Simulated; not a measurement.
# SrS, r2SCAN: a self-consistent calculation at fixed positions

Program: an electronic-structure code (development build), plane waves with its own PAW datasets. The cell is a known structure type with other elements put in, then strained and with its atoms displaced. It was generated, and needn't be a real material.

## Input

Lengths are in Å, energies in eV and positions fractional. Keys for the starting density, mixing and convergence are left out.

```yaml
crystal:
  lattice:
    - [-0.017127, 2.732403, 2.553126]
    - [2.767612, -0.024816, 2.560816]
    - [2.770321, 2.7428, -0.027525]
  atoms:
    - { symbol: Sr, position: [0.499668, 0.538095, 0.53262] }
    - { symbol: S, position: [0.891281, 0.040069, 0.984315] }
kpoints:
  mp_grid: { grid: [6, 6, 6], shift: [0.0, 0.5, 0.5] }
magnetization:
  spin_polarized: false
scf:
  occupations: { method: fermi_dirac }
  lower_state_search: "off"
hamiltonian:
  pseudopotentials: { kind: paw }
  xc: r2scan
basis:
  ecutwfc: 500
```

## Result

- Free energy: -4463.0396 eV per cell, -2231.5198 eV per atom (its zero depends on the PAW datasets)
- Energy extrapolated to zero smearing: -4463.0396 eV per cell
- Valence electrons: 16
- k-points at the start of the run: 108
- Spin: not polarised

Electrons near each atom are the smooth valence density's integral over a sphere (radii in Å: Sr 1.40, S 1.32). The spheres may overlap, only waves up to 11 Å⁻¹ are summed, and the values aren't ionic charges.

| Atom | Electrons |
|---|---|
| Sr 1 | 8.55 |
| S 2 | 5.79 |

Long-wave Fourier components of the smooth valence density, as the integral over the cell of the density times exp(-iG·r), in electrons:

| h k l | d, Å | Re | Im |
|---|---|---|---|
| 0 0 1 | 3.128 | -1.88 | 1.30 |
| 0 1 0 | 3.123 | -1.92 | 0.43 |
| 1 0 0 | 3.110 | -2.63 | 1.84 |
| 1 1 1 | 3.084 | -1.91 | 3.56 |
| 0 1 1 | 2.777 | 6.29 | -2.20 |
| 1 0 1 | 2.750 | 5.76 | 0.88 |
| 1 1 0 | 2.571 | 5.52 | 0.02 |
| 1 -1 0 | 1.959 | 2.53 | 1.13 |
| 1 1 2 | 1.949 | 2.29 | -0.86 |
| 1 0 -1 | 1.894 | 2.41 | 0.76 |
| 0 1 -1 | 1.890 | 2.49 | -0.23 |
| 1 2 1 | 1.880 | 2.06 | -1.05 |
| 2 1 1 | 1.865 | 1.90 | -0.28 |
| 1 -1 -1 | 1.665 | -1.04 | -0.46 |

This state isn't known to be the ground state.
